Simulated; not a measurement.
# Rb3Au3Sb2, r2SCAN: a self-consistent calculation at fixed positions

Program: an electronic-structure code (development build), plane waves with its own PAW datasets. The cell is strained, with displaced atoms. It was generated, and needn't be a real material.

## Input

Lengths are in Å, energies in eV and positions fractional. Keys for the starting density, mixing and convergence are left out.

```yaml
crystal:
  lattice:
    - [3.269412, 5.677424, -0.068508]
    - [-3.212148, 5.644363, 0.016365]
    - [-3.326476, 1.836648, 7.102126]
  atoms:
    - { symbol: Rb, position: [0.46892, 0.027543, 0.466517] }
    - { symbol: Rb, position: [0.057515, 0.82945, 0.25596] }
    - { symbol: Rb, position: [0.938778, 0.166053, 0.754641] }
    - { symbol: Au, position: [0.510959, 0.474677, 0.020525] }
    - { symbol: Au, position: [0.030296, 0.507577, 0.992799] }
    - { symbol: Au, position: [0.50966, 0.978392, 0.023874] }
    - { symbol: Sb, position: [0.243722, 0.475584, 0.744515] }
    - { symbol: Sb, position: [0.765704, 0.453191, 0.236721] }
kpoints:
  mp_grid: { grid: [4, 4, 3], shift: [0.5, 0.0, 0.5] }
magnetization:
  spin_polarized: false
scf:
  occupations: { method: fermi_dirac }
  lower_state_search: "off"
hamiltonian:
  pseudopotentials: { kind: paw }
  xc: r2scan
basis:
  ecutwfc: 500
```

## Result

- Free energy: -62325.9819 eV per cell, -7790.7477 eV per atom (its zero depends on the PAW datasets)
- Energy extrapolated to zero smearing: -62325.9815 eV per cell
- Valence electrons: 114
- k-points at the start of the run: 24
- Spin: not polarised

Electrons near each atom are the smooth valence density's integral over a sphere (radii in Å: Rb 1.40, Au 1.40, Sb 1.40). The spheres may overlap, only waves up to 11 Å⁻¹ are summed, and the values aren't ionic charges.

| Atom | Electrons |
|---|---|
| Rb 1 | 7.45 |
| Rb 2 | 7.49 |
| Rb 3 | 7.48 |
| Au 4 | 18.06 |
| Au 5 | 17.96 |
| Au 6 | 17.92 |
| Sb 7 | 13.34 |
| Sb 8 | 13.50 |

Long-wave Fourier components of the smooth valence density, as its integral over the cell times exp(-iG·r), in electrons:

| h k l | d, Å | Re | Im |
|---|---|---|---|
| 0 0 1 | 7.066 | 44.9 | -5.55 |
| 1 1 0 | 5.481 | -12.1 | 4.22 |
| 0 1 1 | 5.439 | -13.5 | -1.83 |
| 1 0 0 | 5.420 | -8.76 | -2.17 |
| 1 0 -1 | 5.043 | -29.4 | -3.82 |
| 1 1 1 | 4.974 | -24.7 | -1.04 |
| 0 1 0 | 4.914 | -26.6 | -5.98 |
| 1 1 -1 | 3.887 | 6.10 | 5.32 |
| 0 1 2 | 3.885 | 5.69 | 7.26 |
| 1 0 1 | 3.812 | 8.56 | 6.52 |
| 0 0 2 | 3.533 | 13.3 | -5.87 |
| 1 0 -2 | 3.437 | -28.8 | -8.49 |
| 1 1 2 | 3.379 | -25.1 | 0.55 |
| 0 1 -1 | 3.351 | -24.3 | 2.73 |

This state isn't known to be the ground state.
